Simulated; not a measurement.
# ZrHBr, a composed functional: a self-consistent calculation at fixed positions

Program: an electronic-structure code (development build), plane waves with its own PAW datasets. The system is an isolated atom, molecule or cluster in a periodic box.

## Input

Lengths are in Å, energies in eV and positions fractional. Keys for the starting density, mixing and convergence are left out.

```yaml
crystal:
  lattice:
    - [14.931964, 0.0, 0.0]
    - [0.0, 14.931964, 0.0]
    - [0.0, 0.0, 14.931964]
  atoms:
    - { symbol: Zr, position: [0.5, 0.5, 0.5] }
    - { symbol: H, position: [0.5, 0.5, 0.638005017] }
    - { symbol: Br, position: [0.5, 0.5, 0.312525369] }
kpoints:
  mp_grid: { grid: [1, 1, 1], shift: [0.0, 0.0, 0.0] }
magnetization:
  spin_polarized: false
scf:
  occupations: { method: gaussian, width: 0.0235 }
  lower_state_search: "off"
hamiltonian:
  pseudopotentials: { kind: paw }
  xc: { exchange: { rpbe: 0.53, rpw86: 0.47 }, correlation: lda }
basis:
  ecutwfc: 420
```

## Result

- Free energy: -7107.9773 eV per cell, -2369.3258 eV per atom (its zero depends on the PAW datasets)
- Energy extrapolated to zero smearing: -7107.9667 eV per cell
- Valence electrons: 20
- k-points at the start of the run: 1
- Spin: not polarised

Electrons near each atom are the smooth valence density's integral over a sphere (radii in Å: Zr 1.40, H 0.66, Br 1.40). The spheres may overlap, only waves up to 11 Å⁻¹ are summed, and the values aren't ionic charges.

| Atom | Electrons |
|---|---|
| Zr 1 | 9.57 |
| H 2 | 0.64 |
| Br 3 | 5.99 |

Long-wave Fourier components of the smooth valence density, as its integral over the cell times exp(-iG·r), in electrons:

| h k l | d, Å | Re | Im |
|---|---|---|---|
| 0 0 1 | 14.932 | -14.5 | -5.53 |
| 0 1 0 | 14.932 | -19.3 | 0.00 |
| 1 0 0 | 14.932 | -19.3 | 0.00 |
| 0 1 1 | 10.559 | 14.0 | 5.30 |
| 0 1 -1 | 10.559 | 14.0 | -5.30 |
| 1 0 1 | 10.559 | 14.0 | 5.30 |
| 1 0 -1 | 10.559 | 14.0 | -5.30 |
| 1 1 0 | 10.559 | 18.6 | 0.00 |
| 1 -1 0 | 10.559 | 18.6 | 0.00 |
| 1 1 1 | 8.621 | -13.6 | -5.08 |
| 1 1 -1 | 8.621 | -13.6 | 5.08 |
| 1 -1 1 | 8.621 | -13.6 | -5.08 |
| 1 -1 -1 | 8.621 | -13.6 | 5.08 |
| 0 0 2 | 7.466 | 5.33 | 3.35 |

This state isn't known to be the ground state.
